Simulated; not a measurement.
# GeP, LDA: a self-consistent calculation at fixed positions

Program: an electronic-structure code (development build), plane waves with its own PAW datasets. The cell is a known structure type with other elements put in, at an estimated volume. It was generated, and needn't be a real material.

## Input

Lengths are in Å, energies in eV and positions fractional. Keys for the starting density, mixing and convergence are left out.

```yaml
crystal:
  lattice:
    - [0.0, 2.715867, 2.715867]
    - [2.715867, 0.0, 2.715867]
    - [2.715867, 2.715867, 0.0]
  atoms:
    - { symbol: Ge, position: [0.0, 0.0, 0.0] }
    - { symbol: P, position: [0.25, 0.25, 0.25] }
kpoints:
  mp_grid: { grid: [6, 6, 6], shift: [0.0, 0.0, 0.0] }
magnetization:
  spin_polarized: false
scf:
  occupations: { method: fermi_dirac }
  lower_state_search: "off"
hamiltonian:
  pseudopotentials: { kind: paw }
  xc: lda
basis:
  ecutwfc: 420
```

## Result

- Free energy: -4941.1796 eV per cell, -2470.5898 eV per atom (its zero depends on the PAW datasets)
- Energy extrapolated to zero smearing: -4941.1508 eV per cell
- Valence electrons: 19
- k-points at the start of the run: 16
- Spin: not polarised

Electrons near each atom are the smooth valence density's integral over a sphere (radii in Å: Ge 1.40, P 1.39). The spheres may overlap, only waves up to 11 Å⁻¹ are summed, and the values aren't ionic charges.

| Atom | Electrons |
|---|---|
| Ge 1 | 13.19 |
| P 2 | 4.66 |

Long-wave Fourier components of the smooth valence density, as its integral over the cell times exp(-iG·r), in electrons:

| h k l | d, Å | Re | Im |
|---|---|---|---|
| 0 1 0 | 3.136 | 9.88 | -1.94 |
| 1 0 0 | 3.136 | 9.88 | -1.94 |
| 0 0 1 | 3.136 | 9.88 | -1.94 |
| 1 1 1 | 3.136 | 9.88 | 1.94 |
| 0 1 1 | 2.716 | 7.73 | 0.00 |
| 1 0 1 | 2.716 | 7.73 | 0.00 |
| 1 1 0 | 2.716 | 7.73 | 0.00 |
| 0 1 -1 | 1.920 | 7.30 | 0.00 |
| 1 0 -1 | 1.920 | 7.30 | 0.00 |
| 1 1 2 | 1.920 | 7.30 | 0.00 |
| 1 2 1 | 1.920 | 7.30 | 0.00 |
| 1 -1 0 | 1.920 | 7.30 | 0.00 |
| 2 1 1 | 1.920 | 7.30 | 0.00 |
| 0 2 1 | 1.638 | 6.08 | -0.13 |

This state isn't known to be the ground state.
